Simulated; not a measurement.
# Ge4Ti4Y4, PBE: a self-consistent calculation at fixed positions

Program: an electronic-structure code (development build), plane waves with its own PAW datasets. The cell is strained, with displaced atoms. It was generated, and needn't be a real material.

## Input

Lengths are in Å, energies in eV and positions fractional. Keys for the starting density, mixing and convergence are left out.

```yaml
crystal:
  lattice:
    - [0.020591, 8.045325, -0.032869]
    - [4.038396, 0.010296, 0.006955]
    - [2.011241, 2.047444, -7.647057]
  atoms:
    - { symbol: Ge, position: [0.079553, 0.111114, 0.734819] }
    - { symbol: Ge, position: [0.570193, 0.134577, 0.727332] }
    - { symbol: Ge, position: [0.444887, 0.859806, 0.274054] }
    - { symbol: Ge, position: [0.933612, 0.852769, 0.277893] }
    - { symbol: Ti, position: [0.240855, 0.985287, 0.999441] }
    - { symbol: Ti, position: [0.736263, 0.000878, 0.00448] }
    - { symbol: Ti, position: [0.996248, 0.508882, 0.008363] }
    - { symbol: Ti, position: [0.488356, 0.507803, 0.981083] }
    - { symbol: "Y", position: [0.161828, 0.34685, 0.331179] }
    - { symbol: "Y", position: [0.664717, 0.341634, 0.327629] }
    - { symbol: "Y", position: [0.333989, 0.663354, 0.665107] }
    - { symbol: "Y", position: [0.835944, 0.665776, 0.67446] }
kpoints:
  mp_grid: { grid: [3, 5, 3], shift: [0.5, 0.5, 0.0] }
magnetization:
  spin_polarized: false
scf:
  occupations: { method: fermi_dirac }
  lower_state_search: "off"
hamiltonian:
  pseudopotentials: { kind: paw }
  xc: pbe
basis:
  ecutwfc: 420
```

## Result

- Free energy: -42580.6042 eV per cell, -3548.3837 eV per atom (its zero depends on the PAW datasets)
- Energy extrapolated to zero smearing: -42580.3313 eV per cell
- Valence electrons: 148
- k-points at the start of the run: 23
- Spin: not polarised

Electrons near each atom are the smooth valence density's integral over a sphere (radii in Å: Ge 1.40, Ti 1.40, Y 1.40). The spheres may overlap, only waves up to 11 Å⁻¹ are summed, and the values aren't ionic charges.

| Atom | Electrons |
|---|---|
| Ge 1 | 13.15 |
| Ge 2 | 13.17 |
| Ge 3 | 13.14 |
| Ge 4 | 13.16 |
| Ti 5 | 10.90 |
| Ti 6 | 10.83 |
| Ti 7 | 10.85 |
| Ti 8 | 10.84 |
| Y 9 | 8.94 |
| Y 10 | 8.97 |
| Y 11 | 8.96 |
| Y 12 | 8.92 |

Long-wave Fourier components of the smooth valence density, as its integral over the cell times exp(-iG·r), in electrons:

| h k l | d, Å | Re | Im |
|---|---|---|---|
| 1 0 0 | 7.765 | -0.74 | -0.37 |
| 0 0 1 | 7.642 | 18.0 | 0.56 |
| 1 0 1 | 6.339 | 2.11 | -1.99 |
| 1 0 -1 | 4.849 | -1.66 | 0.97 |
| 0 1 0 | 3.908 | 14.8 | 4.11 |
| 0 1 1 | 3.901 | 15.1 | 2.47 |
| 2 0 1 | 3.898 | 13.5 | -3.53 |
| 2 0 0 | 3.882 | 16.1 | -3.59 |
| 1 0 2 | 3.851 | 0.47 | -2.47 |
| 0 0 2 | 3.821 | -22.5 | 2.56 |
| 1 1 1 | 3.592 | 0.73 | 2.90 |
| 1 -1 0 | 3.580 | -0.57 | -1.43 |
| 1 1 0 | 3.408 | 0.31 | 1.43 |
| 1 -1 -1 | 3.389 | -3.29 | -2.03 |

This state isn't known to be the ground state.
